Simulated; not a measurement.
# LaSi2Co2, PBEsol +U with spin-orbit coupling: a self-consistent calculation at fixed positions

Program: an electronic-structure code (development build), plane waves with its own PAW datasets. The cell matches entry 1521864 of the Crystallography Open Database, at 1.006 times its volume per atom.

## Input

Lengths are in Å, energies in eV and positions fractional. Keys for the starting density, mixing and convergence are left out.

```yaml
crystal:
  lattice:
    - [-2.01295206, 2.01295206, 5.04991458]
    - [2.01295206, -2.01295206, 5.04991458]
    - [2.01295206, 2.01295206, -5.04991458]
  atoms:
    - { symbol: La, position: [0.0, 0.0, 0.0] }
    - { symbol: Si, position: [0.38, 0.38, 0.0] }
    - { symbol: Si, position: [0.62, 0.62, 0.0] }
    - { symbol: Co, position: [0.75, 0.25, 0.5], spin: 3, spin_axis: [0.34724, 0.34724, -0.87112] }
    - { symbol: Co, position: [0.25, 0.75, 0.5], spin: -3, spin_axis: [0.34724, 0.34724, -0.87112] }
kpoints:
  mp_grid: { grid: [5, 5, 6], shift: [0.5, 0.5, 0.0] }
magnetization:
  noncollinear: true
  spin_orbit: true
scf:
  occupations: { method: fermi_dirac }
hamiltonian:
  pseudopotentials: { kind: paw_fr }
  xc: pbesol
  hubbard:
    projectors: all-electron-ortho-atomic
    sites: [{ species: Co, l: d, u_eff: 6.01 }]
basis:
  ecutwfc: 420
```

## Result

- Free energy: -17593.0350 eV per cell, -3518.6070 eV per atom (its zero depends on the PAW datasets)
- Energy extrapolated to zero smearing: -17593.0078 eV per cell
- Valence electrons: 53
- k-points at the start of the run: 90
- Spin: spinor wavefunctions
- Total spin moment of the cell: about (0.0, 0.0, 0.0) μB

Electrons near each atom are the smooth valence density's integral over a sphere (radii in Å: La 1.40, Si 1.40, Co 1.39). The spheres may overlap, only waves up to 11 Å⁻¹ are summed, and the values aren't ionic charges. The spin moments are the program's own, under a smooth weight round each atom that overlaps its neighbours', so an atom can show some of a neighbour's spin and they needn't add up to the total.

| Atom | Electrons | Spin moment (x, y, z), μB |
|---|---|---|
| La 1 | 8.33 | 0.00, 0.00, 0.00 |
| Si 2 | 3.67 | 0.00, 0.00, 0.00 |
| Si 3 | 3.67 | 0.00, 0.00, 0.00 |
| Co 4 | 16.68 | 0.62, 0.62, -1.54 |
| Co 5 | 16.68 | -0.62, -0.62, 1.54 |

Eigenvalues of the Hubbard occupation matrices (spin and orbital together):

- Co 4 3d: 0.06 0.07 0.91 0.92 0.93 0.95 0.95 0.95 0.97 0.97
- Co 5 3d: 0.06 0.07 0.91 0.92 0.93 0.95 0.95 0.95 0.97 0.97

Long-wave Fourier components of the smooth valence density, as its integral over the cell times exp(-iG·r), in electrons:

| h k l | d, Å | Re | Im |
|---|---|---|---|
| 1 1 -1 | 5.050 | -22.4 | 0.00 |
| 0 1 0 | 3.740 | 2.97 | 0.00 |
| 0 1 -1 | 3.740 | 2.97 | 0.00 |
| 1 0 0 | 3.740 | 2.97 | 0.00 |
| 1 0 -1 | 3.740 | 2.97 | 0.00 |
| 0 0 1 | 2.847 | -19.1 | 0.00 |
| 1 -1 0 | 2.847 | -19.1 | 0.00 |
| 1 2 -2 | 2.583 | 3.76 | 0.00 |
| 1 2 -1 | 2.583 | 3.76 | 0.00 |
| 2 1 -2 | 2.583 | 3.76 | 0.00 |
| 2 1 -1 | 2.583 | 3.76 | 0.00 |
| 2 2 -2 | 2.525 | 24.4 | 0.00 |
| 0 2 -1 | 2.480 | 25.3 | 0.00 |
| 1 1 0 | 2.480 | 25.3 | 0.00 |

This state isn't known to be the ground state.
